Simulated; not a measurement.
# Na2O8Al2Ca2, a composed functional: a self-consistent calculation at fixed positions

Program: an electronic-structure code (development build), plane waves with its own PAW datasets. The cell is a known structure type with other elements put in, at an estimated volume. It was generated, and needn't be a real material.

## Input

Lengths are in Å, energies in eV and positions fractional. Keys for the starting density, mixing and convergence are left out.

```yaml
crystal:
  lattice:
    - [2.955176, 4.667262, 0.0]
    - [2.955176, -4.667262, 0.0]
    - [0.0, 0.0, -7.185214]
  atoms:
    - { symbol: Na, position: [0.5, 0.5, 0.0] }
    - { symbol: Na, position: [0.5, 0.5, 0.5] }
    - { symbol: O, position: [0.25, 0.75, 0.44] }
    - { symbol: O, position: [0.75, 0.25, 0.94] }
    - { symbol: O, position: [0.75, 0.25, 0.56] }
    - { symbol: O, position: [0.25, 0.75, 0.06] }
    - { symbol: O, position: [0.71, 0.82, 0.75] }
    - { symbol: O, position: [0.29, 0.18, 0.25] }
    - { symbol: O, position: [0.82, 0.71, 0.25] }
    - { symbol: O, position: [0.18, 0.29, 0.75] }
    - { symbol: Al, position: [0.848, 0.152, 0.75] }
    - { symbol: Al, position: [0.152, 0.848, 0.25] }
    - { symbol: Ca, position: [0.17, 0.83, 0.75] }
    - { symbol: Ca, position: [0.83, 0.17, 0.25] }
kpoints:
  mp_grid: { grid: [4, 4, 3], shift: [0.0, 0.0, 0.0] }
magnetization:
  spin_polarized: false
scf:
  occupations: { method: fermi_dirac }
  lower_state_search: "off"
hamiltonian:
  pseudopotentials: { kind: paw }
  xc: { exchange: { slater: 0.69, b88: 0.31 }, correlation: vwn5 }
basis:
  ecutwfc: 420
```

## Result

- Free energy: -12095.0230 eV per cell, -863.9302 eV per atom (its zero depends on the PAW datasets)
- Energy extrapolated to zero smearing: -12094.7271 eV per cell
- Valence electrons: 92
- k-points at the start of the run: 14
- Spin: not polarised

Electrons near each atom are the smooth valence density's integral over a sphere (radii in Å: Na 1.40, O 0.95, Al 1.40, Ca 1.40). The spheres may overlap, only waves up to 11 Å⁻¹ are summed, and the values aren't ionic charges.

| Atom | Electrons |
|---|---|
| Na 1 | 8.38 |
| Na 2 | 8.38 |
| O 3 | 5.63 |
| O 4 | 5.63 |
| O 5 | 5.63 |
| O 6 | 5.63 |
| O 7 | 5.64 |
| O 8 | 5.64 |
| O 9 | 5.64 |
| O 10 | 5.64 |
| Al 11 | 6.20 |
| Al 12 | 6.20 |
| Ca 13 | 8.40 |
| Ca 14 | 8.40 |

Long-wave Fourier components of the smooth valence density, as its integral over the cell times exp(-iG·r), in electrons:

| h k l | d, Å | Re | Im |
|---|---|---|---|
| 1 0 0 | 4.994 | -4.62 | 0.00 |
| 0 1 0 | 4.994 | -4.62 | 0.00 |
| 1 -1 0 | 4.667 | 1.62 | 0.00 |
| 0 1 1 | 4.101 | -1.87 | 0.00 |
| 0 1 -1 | 4.101 | 1.87 | 0.00 |
| 1 0 1 | 4.101 | 1.87 | 0.00 |
| 1 0 -1 | 4.101 | -1.87 | 0.00 |
| 1 -1 1 | 3.914 | -3.85 | 0.00 |
| 1 -1 -1 | 3.914 | 3.85 | 0.00 |
| 0 0 2 | 3.593 | -5.70 | 0.00 |
| 1 1 0 | 2.955 | 25.9 | 0.00 |
| 0 1 2 | 2.916 | -20.7 | 0.00 |
| 0 1 -2 | 2.916 | -20.7 | 0.00 |
| 1 0 2 | 2.916 | -20.7 | 0.00 |

This state isn't known to be the ground state.
